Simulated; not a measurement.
# Ge3N3O, r2SCANh: a self-consistent calculation at fixed positions

Program: an electronic-structure code (development build), plane waves with its own PAW datasets. The system is an isolated atom, molecule or cluster in a periodic box.

## Input

Lengths are in Å, energies in eV and positions fractional. Keys for the starting density, mixing and convergence are left out.

```yaml
crystal:
  lattice:
    - [15.835265, 0.0, 0.0]
    - [0.0, 15.835265, 0.0]
    - [0.0, 0.0, 15.835265]
  atoms:
    - { symbol: Ge, position: [0.5, 0.604271933, 0.659674382] }
    - { symbol: "N", position: [0.486016866, 0.501078675, 0.609855975] }
    - { symbol: Ge, position: [0.5, 0.5, 0.5] }
    - { symbol: Ge, position: [0.5, 0.604271933, 0.340325618] }
    - { symbol: "N", position: [0.486016866, 0.603193258, 0.450181593] }
    - { symbol: "N", position: [0.425423286, 0.423414063, 0.450181593] }
    - { symbol: O, position: [0.601377721, 0.454336084, 0.459442707] }
kpoints:
  mp_grid: { grid: [1, 1, 1], shift: [0, 0, 0] }
magnetization:
  spin_polarized: false
scf:
  occupations: { method: fermi_dirac }
hamiltonian:
  pseudopotentials: { kind: paw }
  xc: r2scanh
total_charge: 1
basis:
  ecutwfc: 500
```

## Result

- Free energy: -14608.2756 eV per cell, -2086.8965 eV per atom (its zero depends on the PAW datasets)
- Valence electrons: 62
- k-points at the start of the run: 1
- Spin: not polarised

Electrons near each atom are the smooth valence density's integral over a sphere (radii in Å: Ge 1.40, N 1.02, O 0.95). The spheres may overlap, only waves up to 11 Å⁻¹ are summed, and the values aren't ionic charges.

| Atom | Electrons |
|---|---|
| Ge 1 | 12.70 |
| N 2 | 4.89 |
| Ge 3 | 14.37 |
| Ge 4 | 12.91 |
| N 5 | 4.91 |
| N 6 | 4.25 |
| O 7 | 5.35 |

Long-wave Fourier components of the smooth valence density, as its integral over the cell times exp(-iG·r), in electrons:

| h k l | d, Å | Re | Im |
|---|---|---|---|
| 0 0 1 | 15.835 | -47.0 | -1.39 |
| 0 1 0 | 15.835 | -53.7 | 15.2 |
| 1 0 0 | 15.835 | -59.3 | 0.52 |
| 0 1 1 | 11.197 | 41.5 | -6.84 |
| 0 1 -1 | 11.197 | 41.8 | -8.50 |
| 1 0 1 | 11.197 | 45.0 | 0.28 |
| 1 0 -1 | 11.197 | 44.2 | -1.53 |
| 1 1 0 | 11.197 | 51.6 | -16.3 |
| 1 -1 0 | 11.197 | 51.0 | 14.8 |
| 1 1 1 | 9.143 | -40.2 | 8.48 |
| 1 1 -1 | 9.143 | -39.3 | 9.35 |
| 1 -1 1 | 9.143 | -39.6 | -7.67 |
| 1 -1 -1 | 9.143 | -38.7 | -6.93 |
| 0 0 2 | 7.918 | 15.9 | 3.63 |

This state isn't known to be the ground state.
